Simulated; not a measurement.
# NdPt3CeSi2Cr2C, a composed functional: a self-consistent calculation at fixed positions

Program: an electronic-structure code (development build), plane waves with its own PAW datasets. The cell is a stack of two films. It was generated, and needn't be a real material.

## Input

Lengths are in Å, energies in eV and positions fractional. Keys for the starting density, mixing and convergence are left out.

```yaml
crystal:
  lattice:
    - [5.586556, 0.019371, 0.005799]
    - [-0.014181, -4.058281, 0.011492]
    - [0.008305, -0.02248, 7.873268]
  atoms:
    - { symbol: Nd, position: [0.19129, 0.621602, 0.285834], spin: 3.0 }
    - { symbol: Pt, position: [0.688413, 0.621933, 0.285471], spin: 0.0 }
    - { symbol: Pt, position: [0.443399, 0.127195, 0.096461], spin: 0.0 }
    - { symbol: Pt, position: [0.942017, 0.114084, 0.08676], spin: 0.0 }
    - { symbol: Ce, position: [0.187753, 0.130224, 0.811743], spin: 1.0 }
    - { symbol: Si, position: [0.416595, 0.625715, 0.56736], spin: 0.0 }
    - { symbol: Si, position: [0.970047, 0.634468, 0.562043], spin: 0.0 }
    - { symbol: Cr, position: [0.690763, 0.627052, 0.808705], spin: 3.0 }
    - { symbol: Cr, position: [0.692704, 0.124524, 0.569858], spin: 3.0 }
    - { symbol: C, position: [0.692229, 0.128059, 0.80518], spin: 0.0 }
kpoints:
  mp_grid: { grid: [3, 5, 3], shift: [0.5, 0.5, 0.5] }
magnetization:
  spin_polarized: true
scf:
  occupations: { method: methfessel_paxton, width: 0.1869 }
hamiltonian:
  pseudopotentials: { kind: paw }
  xc: { exchange: { b88: 0.67, rpw86: 0.33 }, correlation: pbe }
basis:
  ecutwfc: 420
```

## Result

- Free energy: -60023.1054 eV per cell, -6002.3105 eV per atom (its zero depends on the PAW datasets)
- Energy extrapolated to zero smearing: -60023.1049 eV per cell
- Valence electrons: 120
- k-points at the start of the run: 23
- Spin: collinear
- Total spin moment of the cell: about 6.2 μB

Electrons near each atom are the smooth valence density's integral over a sphere (radii in Å: Nd 1.40, Pt 1.40, Ce 1.40, Si 1.40, Cr 1.40, C 1.06). The spheres may overlap, only waves up to 11 Å⁻¹ are summed, and the values aren't ionic charges. The spin moments are the program's own, from other spheres that don't overlap.

| Atom | Electrons | Spin moment, μB |
|---|---|---|
| Nd 1 | 11.92 | 2.80 |
| Pt 2 | 16.97 | -0.04 |
| Pt 3 | 17.02 | -0.01 |
| Pt 4 | 17.04 | -0.01 |
| Ce 5 | 9.55 | -0.13 |
| Si 6 | 3.66 | -0.07 |
| Si 7 | 3.67 | -0.07 |
| Cr 8 | 13.61 | 1.73 |
| Cr 9 | 13.71 | 1.25 |
| C 10 | 3.83 | -0.15 |

Long-wave Fourier components of the smooth valence density, as its integral over the cell times exp(-iG·r), in electrons:

| h k l | d, Å | Re | Im |
|---|---|---|---|
| 0 0 1 | 7.873 | 13.3 | -13.0 |
| 1 0 0 | 5.586 | -8.23 | 21.3 |
| 1 0 1 | 4.561 | -3.32 | -9.06 |
| 1 0 -1 | 4.551 | 10.2 | -6.17 |
| 0 1 0 | 4.058 | 7.57 | -7.13 |
| 0 0 2 | 3.937 | -14.5 | -12.2 |
| 0 1 1 | 3.616 | 19.3 | -7.26 |
| 0 1 -1 | 3.599 | 7.96 | -18.5 |
| 1 -1 0 | 3.294 | 7.30 | -2.53 |
| 1 1 0 | 3.272 | -2.02 | -5.20 |
| 1 0 2 | 3.221 | 3.35 | -2.18 |
| 1 0 -2 | 3.215 | 2.25 | -3.79 |
| 1 -1 -1 | 3.043 | 12.1 | -7.23 |
| 1 -1 1 | 3.035 | 12.1 | -2.68 |

This state isn't known to be the ground state. An open f shell has many self-consistent states, and a run often ends in a higher one.
